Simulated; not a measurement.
# Au2ErSi2, r2SCAN: a self-consistent calculation at fixed positions

Program: an electronic-structure code (development build), plane waves with its own PAW datasets. The cell is strained, with displaced atoms. It was generated, and needn't be a real material.

## Input

Lengths are in Å, energies in eV and positions fractional. Keys for the starting density, mixing and convergence are left out.

```yaml
crystal:
  lattice:
    - [-0.091628, 4.070506, 0.132684]
    - [4.269837, -0.091628, -0.161513]
    - [2.282623, 1.830462, -5.121272]
  atoms:
    - { symbol: Au, position: [0.70059, 0.273811, 0.479993] }
    - { symbol: Au, position: [0.281089, 0.750665, 0.520137] }
    - { symbol: Er, position: [0.036092, 0.95678, 0.940497] }
    - { symbol: Si, position: [0.340751, 0.410599, 0.229751] }
    - { symbol: Si, position: [0.560599, 0.577533, 0.841854] }
kpoints:
  mp_grid: { grid: [5, 5, 4], shift: [0.5, 0.0, 0.0] }
magnetization:
  spin_polarized: false
scf:
  occupations: { method: fermi_dirac }
  lower_state_search: standard
hamiltonian:
  pseudopotentials: { kind: paw }
  xc: r2scan
basis:
  ecutwfc: 500
```

## Result

- Free energy: -39702.7296 eV per cell, -7940.5459 eV per atom (its zero depends on the PAW datasets)
- Energy extrapolated to zero smearing: -39702.5401 eV per cell
- Valence electrons: 68
- k-points at the start of the run: 51
- Spin: not polarised

Electrons near each atom are the smooth valence density's integral over a sphere (radii in Å: Au 1.40, Er 1.40, Si 1.40). The spheres may overlap, only waves up to 11 Å⁻¹ are summed, and the values aren't ionic charges.

| Atom | Electrons |
|---|---|
| Au 1 | 18.19 |
| Au 2 | 18.15 |
| Er 3 | 20.08 |
| Si 4 | 4.09 |
| Si 5 | 3.91 |

Long-wave Fourier components of the smooth valence density, as its integral over the cell times exp(-iG·r), in electrons:

| h k l | d, Å | Re | Im |
|---|---|---|---|
| 0 0 1 | 5.088 | -12.4 | 6.41 |
| 0 1 1 | 4.035 | 8.95 | 11.0 |
| 1 0 0 | 3.855 | 6.47 | -5.05 |
| 0 1 0 | 3.829 | 10.7 | 4.57 |
| 1 0 1 | 3.695 | 23.3 | 2.69 |
| 1 -1 0 | 3.000 | -7.20 | -9.38 |
| 1 1 1 | 2.881 | -6.74 | 6.41 |
| 0 1 2 | 2.754 | 11.4 | 11.3 |
| 1 -1 -1 | 2.702 | 29.6 | -7.41 |
| 1 0 -1 | 2.686 | 14.0 | -7.31 |
| 0 1 -1 | 2.563 | 17.0 | -1.62 |
| 0 0 2 | 2.544 | 27.9 | 9.17 |
| 1 0 2 | 2.529 | 1.60 | 5.84 |
| 1 1 2 | 2.514 | 27.1 | 8.67 |

This state isn't known to be the ground state.
